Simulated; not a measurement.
# Ba4Co2O12W2, PBE +U: a self-consistent calculation at fixed positions

Program: an electronic-structure code (development build), plane waves with its own PAW datasets. The cell matches entry 4031514 of the Crystallography Open Database, at 1.012 times its volume per atom.

## Input

Lengths are in Å, energies in eV and positions fractional. Keys for the starting density, mixing and convergence are left out.

```yaml
crystal:
  lattice:
    - [4.07042827, 4.07042827, 8.14085654]
    - [8.14085654, 4.07042827, 4.07042827]
    - [4.07042827, 8.14085654, 4.07042827]
  atoms:
    - { symbol: Ba, position: [0.125, 0.125, 0.125] }
    - { symbol: Ba, position: [0.625, 0.625, 0.625] }
    - { symbol: Ba, position: [0.375, 0.375, 0.375] }
    - { symbol: Ba, position: [0.875, 0.875, 0.875] }
    - { symbol: Co, position: [0.0, 0.0, 0.0], spin: 3.0 }
    - { symbol: Co, position: [0.5, 0.5, 0.5], spin: -3.0 }
    - { symbol: O, position: [0.36875, 0.89375, 0.36875] }
    - { symbol: O, position: [0.86875, 0.39375, 0.86875] }
    - { symbol: O, position: [0.36875, 0.36875, 0.89375] }
    - { symbol: O, position: [0.86875, 0.86875, 0.39375] }
    - { symbol: O, position: [0.13125, 0.60625, 0.13125] }
    - { symbol: O, position: [0.63125, 0.10625, 0.63125] }
    - { symbol: O, position: [0.13125, 0.13125, 0.60625] }
    - { symbol: O, position: [0.63125, 0.63125, 0.10625] }
    - { symbol: O, position: [0.39375, 0.86875, 0.86875] }
    - { symbol: O, position: [0.89375, 0.36875, 0.36875] }
    - { symbol: O, position: [0.10625, 0.63125, 0.63125] }
    - { symbol: O, position: [0.60625, 0.13125, 0.13125] }
    - { symbol: W, position: [0.25, 0.25, 0.25], spin: 1.0 }
    - { symbol: W, position: [0.75, 0.75, 0.75], spin: -1.0 }
kpoints:
  mp_grid: { grid: [4, 4, 4], shift: [0.0, 0.0, 0.0] }
magnetization:
  spin_polarized: true
scf:
  occupations: { method: gaussian, width: 0.274 }
hamiltonian:
  pseudopotentials: { kind: paw }
  xc: pbe
  hubbard:
    projectors: all-electron-ortho-atomic
    sites:
      - { species: Co, l: d, u_eff: 3.06 }
      - { species: W, l: d, u_eff: 0.79 }
basis:
  ecutwfc: 420
```

## Result

- Free energy: -61642.5397 eV per cell, -3082.1270 eV per atom (its zero depends on the PAW datasets)
- Energy extrapolated to zero smearing: -61642.5397 eV per cell
- Valence electrons: 174
- k-points at the start of the run: 36 (the crystal's symmetry wasn't imposed)
- Spin: collinear
- Total spin moment of the cell: about 0.0 μB

Electrons near each atom are the smooth valence density's integral over a sphere (radii in Å: Ba 1.40, Co 1.39, O 0.95, W 1.40). The spheres may overlap, only waves up to 11 Å⁻¹ are summed, and the values aren't ionic charges. The spin moments are the program's own, from other spheres that don't overlap.

| Atom | Electrons | Spin moment, μB |
|---|---|---|
| Ba 1 | 7.41 | 0.00 |
| Ba 2 | 7.41 | 0.00 |
| Ba 3 | 7.41 | 0.00 |
| Ba 4 | 7.41 | 0.00 |
| Co 5 | 16.31 | 2.59 |
| Co 6 | 16.31 | -2.59 |
| O 7 | 5.73 | -0.03 |
| O 8 | 5.73 | 0.03 |
| O 9 | 5.73 | -0.03 |
| O 10 | 5.73 | 0.03 |
| O 11 | 5.73 | 0.03 |
| O 12 | 5.73 | -0.03 |
| O 13 | 5.73 | 0.03 |
| O 14 | 5.73 | -0.03 |
| O 15 | 5.73 | 0.03 |
| O 16 | 5.73 | -0.03 |
| O 17 | 5.73 | -0.03 |
| O 18 | 5.73 | 0.03 |
| W 19 | 13.40 | 0.00 |
| W 20 | 13.40 | 0.00 |

Long-wave Fourier components of the smooth valence density, as its integral over the cell times exp(-iG·r), in electrons:

| h k l | d, Å | Re | Im |
|---|---|---|---|
| 0 1 1 | 4.700 | 3.75 | 0.00 |
| 1 0 1 | 4.700 | 3.79 | 0.00 |
| 1 1 0 | 4.700 | 3.75 | 0.00 |
| 2 2 2 | 4.700 | 3.75 | 0.00 |
| 1 1 2 | 4.070 | 46.4 | 0.00 |
| 1 2 1 | 4.070 | 46.4 | 0.00 |
| 2 1 1 | 4.070 | 46.4 | 0.00 |
| 1 -1 0 | 2.878 | 33.5 | 0.00 |
| 2 3 3 | 2.878 | 33.3 | 0.00 |
| 0 1 -1 | 2.878 | 33.5 | 0.00 |
| 1 0 -1 | 2.878 | 33.3 | 0.00 |
| 3 2 3 | 2.878 | 33.5 | 0.00 |
| 3 3 2 | 2.878 | 33.3 | 0.00 |
| 0 0 2 | 2.455 | 12.4 | 0.00 |

This state isn't known to be the ground state.
